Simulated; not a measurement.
# Be10Hg4Ag2, a composed functional: a self-consistent calculation at fixed positions

Program: an electronic-structure code (development build), plane waves with its own PAW datasets. The cell is a slab in vacuum. It was generated, and needn't be a real material.

## Input

Lengths are in Å, energies in eV and positions fractional. Keys for the starting density, mixing and convergence are left out.

```yaml
crystal:
  lattice:
    - [5.41211, 0.0, 0.0]
    - [-2.768927, 6.495128, 0.0]
    - [0.0, 0.0, 17.356786]
  atoms:
    - { symbol: Be, position: [0.52233, 0.215412, 0.195254] }
    - { symbol: Be, position: [0.347332, 0.861532, 0.323538] }
    - { symbol: Be, position: [0.532873, 0.828061, 0.135706] }
    - { symbol: Be, position: [0.694389, 0.174881, 0.014921] }
    - { symbol: Hg, position: [0.389371, 0.233642, 0.323013] }
    - { symbol: Hg, position: [0.187574, 0.815063, 0.198491] }
    - { symbol: Hg, position: [0.658399, 0.791619, 0.012213] }
    - { symbol: Hg, position: [0.881884, 0.22725, 0.143215] }
    - { symbol: Ag, position: [0.523763, 0.518551, 0.170811] }
    - { symbol: Ag, position: [0.059043, 0.536193, 0.344873] }
    - { symbol: Be, position: [0.162552, 0.476348, 0.24082] }
    - { symbol: Be, position: [0.708994, 0.582947, 0.279923] }
    - { symbol: Be, position: [0.885773, 0.573767, 0.094726] }
    - { symbol: Be, position: [0.308105, 0.441419, 0.052792] }
    - { symbol: Be, position: [0.087352, 0.997574, 0.076403] }
    - { symbol: Be, position: [0.968609, 0.045312, 0.259554] }
kpoints:
  mp_grid: { grid: [4, 3, 1], shift: [0.5, 0.5, 0.0] }
magnetization:
  spin_polarized: false
scf:
  occupations: { method: fermi_dirac }
  lower_state_search: "off"
hamiltonian:
  pseudopotentials: { kind: paw }
  xc:
    exchange: { pbe: { weight: 1.0, kappa: 0.849, mu: 0.2428 } }
    correlation: { pbe: { weight: 1.0, beta: 0.0772 } }
basis:
  ecutwfc: 420
```

## Result

- Free energy: -71512.1394 eV per cell, -4469.5087 eV per atom (its zero depends on the PAW datasets)
- Energy extrapolated to zero smearing: -71512.0362 eV per cell
- Valence electrons: 138
- k-points at the start of the run: 6
- Spin: not polarised

Electrons near each atom are the smooth valence density's integral over a sphere (radii in Å: Be 1.31, Hg 1.40, Ag 1.40). The spheres may overlap, only waves up to 11 Å⁻¹ are summed, and the values aren't ionic charges.

| Atom | Electrons |
|---|---|
| Be 1 | 2.18 |
| Be 2 | 1.67 |
| Be 3 | 2.11 |
| Be 4 | 1.30 |
| Hg 5 | 18.67 |
| Hg 6 | 18.90 |
| Hg 7 | 18.65 |
| Hg 8 | 18.90 |
| Ag 9 | 18.58 |
| Ag 10 | 18.20 |
| Be 11 | 2.37 |
| Be 12 | 1.88 |
| Be 13 | 1.61 |
| Be 14 | 1.47 |
| Be 15 | 1.44 |
| Be 16 | 1.49 |

Long-wave Fourier components of the smooth valence density, as its integral over the cell times exp(-iG·r), in electrons:

| h k l | d, Å | Re | Im |
|---|---|---|---|
| 0 0 1 | 17.357 | 35.5 | -98.6 |
| 0 0 2 | 8.678 | -31.5 | -21.0 |
| 0 1 0 | 6.495 | -17.7 | 4.05 |
| 0 1 1 | 6.083 | 1.44 | 34.5 |
| 0 1 -1 | 6.083 | 15.6 | -1.68 |
| 0 0 3 | 5.786 | 5.22 | -0.63 |
| 0 1 2 | 5.200 | 18.9 | 7.97 |
| 0 1 -2 | 5.200 | 6.02 | 20.7 |
| 1 -1 0 | 5.013 | -0.68 | 2.09 |
| 1 0 0 | 4.979 | -4.69 | -4.37 |
| 1 -1 1 | 4.816 | 3.52 | 29.4 |
| 1 -1 -1 | 4.816 | 24.4 | 13.4 |
| 1 0 1 | 4.786 | -26.6 | 23.7 |
| 1 0 -1 | 4.786 | 7.26 | 26.6 |

This state isn't known to be the ground state.
